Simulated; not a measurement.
# Hf2Te2Ge2, PBE: a self-consistent calculation at fixed positions

Program: an electronic-structure code (development build), plane waves with its own PAW datasets. The cell is a slab in vacuum. It was generated, and needn't be a real material.

## Input

Lengths are in Å, energies in eV and positions fractional. Keys for the starting density, mixing and convergence are left out.

```yaml
crystal:
  lattice:
    - [3.841729, 0.0, 0.0]
    - [-0.020424, -3.866136, 0.0]
    - [0.0, 0.0, 23.9179161]
  atoms:
    - { symbol: Hf, position: [0.491579, 0.97969, 0.45684552] }
    - { symbol: Hf, position: [0.990611, 0.486743, 0.63265051] }
    - { symbol: Te, position: [0.522736, 0.009419, 0.59738289] }
    - { symbol: Te, position: [0.991096, 0.533478, 0.50367961] }
    - { symbol: Ge, position: [0.037917, 0.099652, 0.36734949] }
    - { symbol: Ge, position: [0.561969, 0.479945, 0.37657721] }
kpoints:
  mp_grid: { grid: [5, 5, 1], shift: [0.0, 0.0, 0.0] }
magnetization:
  spin_polarized: false
scf:
  occupations: { method: fermi_dirac }
hamiltonian:
  pseudopotentials: { kind: paw }
  xc: pbe
basis:
  ecutwfc: 420
```

## Result

- Free energy: -53991.9856 eV per cell, -8998.6643 eV per atom (its zero depends on the PAW datasets)
- Energy extrapolated to zero smearing: -53991.8811 eV per cell
- Valence electrons: 112
- k-points at the start of the run: 13
- Spin: not polarised

Electrons near each atom are the smooth valence density's integral over a sphere (radii in Å: Hf 1.40, Te 1.40, Ge 1.40). The spheres may overlap, only waves up to 11 Å⁻¹ are summed, and the values aren't ionic charges.

| Atom | Electrons |
|---|---|
| Hf 1 | 24.02 |
| Hf 2 | 23.93 |
| Te 3 | 14.31 |
| Te 4 | 14.28 |
| Ge 5 | 12.97 |
| Ge 6 | 13.10 |

Long-wave Fourier components of the smooth valence density, as the integral over the cell of the density times exp(-iG·r), in electrons:

| h k l | d, Å | Re | Im |
|---|---|---|---|
| 0 0 1 | 23.918 | -90.3 | 1.59 |
| 0 0 2 | 11.959 | 38.7 | -0.09 |
| 0 0 3 | 7.973 | 11.5 | -5.33 |
| 0 0 4 | 5.979 | -33.6 | 12.8 |
| 0 0 5 | 4.784 | 21.7 | -19.3 |
| 0 0 6 | 3.986 | 8.39 | 22.3 |
| 0 1 0 | 3.866 | -1.76 | -5.22 |
| 1 0 0 | 3.842 | 0.46 | 3.95 |
| 0 1 1 | 3.817 | -5.54 | -10.4 |
| 0 1 -1 | 3.817 | 1.36 | 14.7 |
| 1 0 1 | 3.793 | 2.68 | 9.98 |
| 1 0 -1 | 3.793 | 4.88 | -15.9 |
| 0 1 2 | 3.679 | 14.4 | 22.4 |
| 0 1 -2 | 3.679 | 6.08 | -12.5 |

This state isn't known to be the ground state.
